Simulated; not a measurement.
# Ba4Co2O12W2, PBE +U: a self-consistent calculation at fixed positions

Program: an electronic-structure code (development build), plane waves with its own PAW datasets. The cell matches entry 4031514 of the Crystallography Open Database, at 1.030 times its volume per atom.

## Input

Lengths are in Å, energies in eV and positions fractional. Keys for the starting density, mixing and convergence are left out.

```yaml
crystal:
  lattice:
    - [0.0, 8.18698639, 8.18698639]
    - [4.0934932, 0.0, 4.0934932]
    - [4.0934932, 4.0934932, 0.0]
  atoms:
    - { symbol: Ba, position: [0.125, 0.25, 0.25] }
    - { symbol: Ba, position: [0.625, 0.25, 0.25] }
    - { symbol: Ba, position: [0.375, 0.75, 0.75] }
    - { symbol: Ba, position: [0.875, 0.75, 0.75] }
    - { symbol: Co, position: [0.0, 0.0, 0.0] }
    - { symbol: Co, position: [0.5, 0.0, 0.0] }
    - { symbol: O, position: [0.36875, 0.2625, 0.2625] }
    - { symbol: O, position: [0.86875, 0.2625, 0.2625] }
    - { symbol: O, position: [0.13125, 0.7375, 0.2625] }
    - { symbol: O, position: [0.63125, 0.7375, 0.2625] }
    - { symbol: O, position: [0.13125, 0.7375, 0.7375] }
    - { symbol: O, position: [0.63125, 0.7375, 0.7375] }
    - { symbol: O, position: [0.36875, 0.2625, 0.7375] }
    - { symbol: O, position: [0.86875, 0.2625, 0.7375] }
    - { symbol: O, position: [0.13125, 0.2625, 0.7375] }
    - { symbol: O, position: [0.63125, 0.2625, 0.7375] }
    - { symbol: O, position: [0.36875, 0.7375, 0.2625] }
    - { symbol: O, position: [0.86875, 0.7375, 0.2625] }
    - { symbol: W, position: [0.25, 0.5, 0.5] }
    - { symbol: W, position: [0.75, 0.5, 0.5] }
kpoints:
  mp_grid: { grid: [2, 4, 4], shift: [0.0, 0.0, 0.0] }
magnetization:
  spin_polarized: true
scf:
  occupations: { method: methfessel_paxton, width: 0.243 }
hamiltonian:
  pseudopotentials: { kind: paw }
  xc: pbe
  hubbard:
    projectors: all-electron-ortho-atomic
    sites: [{ species: Co, l: d, u: 3.27, j: 0.63 }]
basis:
  ecutwfc: 420
```

## Result

- Free energy: -61645.0392 eV per cell, -3082.2520 eV per atom (its zero depends on the PAW datasets)
- Energy extrapolated to zero smearing: -61645.0392 eV per cell
- Valence electrons: 174
- k-points at the start of the run: 20 (the crystal's symmetry wasn't imposed)
- Spin: collinear
- Total spin moment of the cell: about 0.0 μB

Electrons near each atom are the smooth valence density's integral over a sphere (radii in Å: Ba 1.40, Co 1.39, O 0.95, W 1.40). The spheres may overlap, only waves up to 11 Å⁻¹ are summed, and the values aren't ionic charges. The spin moments are the program's own, from other spheres that don't overlap.

| Atom | Electrons | Spin moment, μB |
|---|---|---|
| Ba 1 | 7.38 | 0.00 |
| Ba 2 | 7.38 | 0.00 |
| Ba 3 | 7.38 | 0.00 |
| Ba 4 | 7.38 | 0.00 |
| Co 5 | 16.25 | -2.60 |
| Co 6 | 16.25 | 2.60 |
| O 7 | 5.71 | 0.03 |
| O 8 | 5.71 | -0.03 |
| O 9 | 5.71 | -0.03 |
| O 10 | 5.71 | 0.03 |
| O 11 | 5.71 | -0.03 |
| O 12 | 5.71 | 0.03 |
| O 13 | 5.71 | 0.03 |
| O 14 | 5.71 | -0.03 |
| O 15 | 5.71 | -0.03 |
| O 16 | 5.71 | 0.03 |
| O 17 | 5.71 | 0.03 |
| O 18 | 5.71 | -0.03 |
| W 19 | 13.32 | 0.00 |
| W 20 | 13.32 | 0.00 |

Long-wave Fourier components of the smooth valence density, as its integral over the cell times exp(-iG·r), in electrons:

| h k l | d, Å | Re | Im |
|---|---|---|---|
| 0 0 1 | 4.727 | 3.72 | 0.00 |
| 0 1 0 | 4.727 | 3.71 | 0.00 |
| 2 1 1 | 4.727 | 3.72 | 0.00 |
| 2 0 0 | 4.727 | 3.71 | 0.00 |
| 0 1 1 | 4.093 | 46.4 | 0.00 |
| 2 0 1 | 4.093 | 46.4 | 0.00 |
| 2 1 0 | 4.093 | 46.4 | 0.00 |
| 1 0 -1 | 3.756 | 0.03 | 0.00 |
| 3 1 1 | 3.756 | -0.03 | 0.00 |
| 0 1 -1 | 2.894 | 33.6 | 0.00 |
| 2 1 2 | 2.894 | 33.7 | 0.00 |
| 2 2 1 | 2.894 | 33.6 | 0.00 |
| 2 0 -1 | 2.894 | 33.6 | 0.00 |
| 2 -1 0 | 2.894 | 33.6 | 0.00 |

This state isn't known to be the ground state.
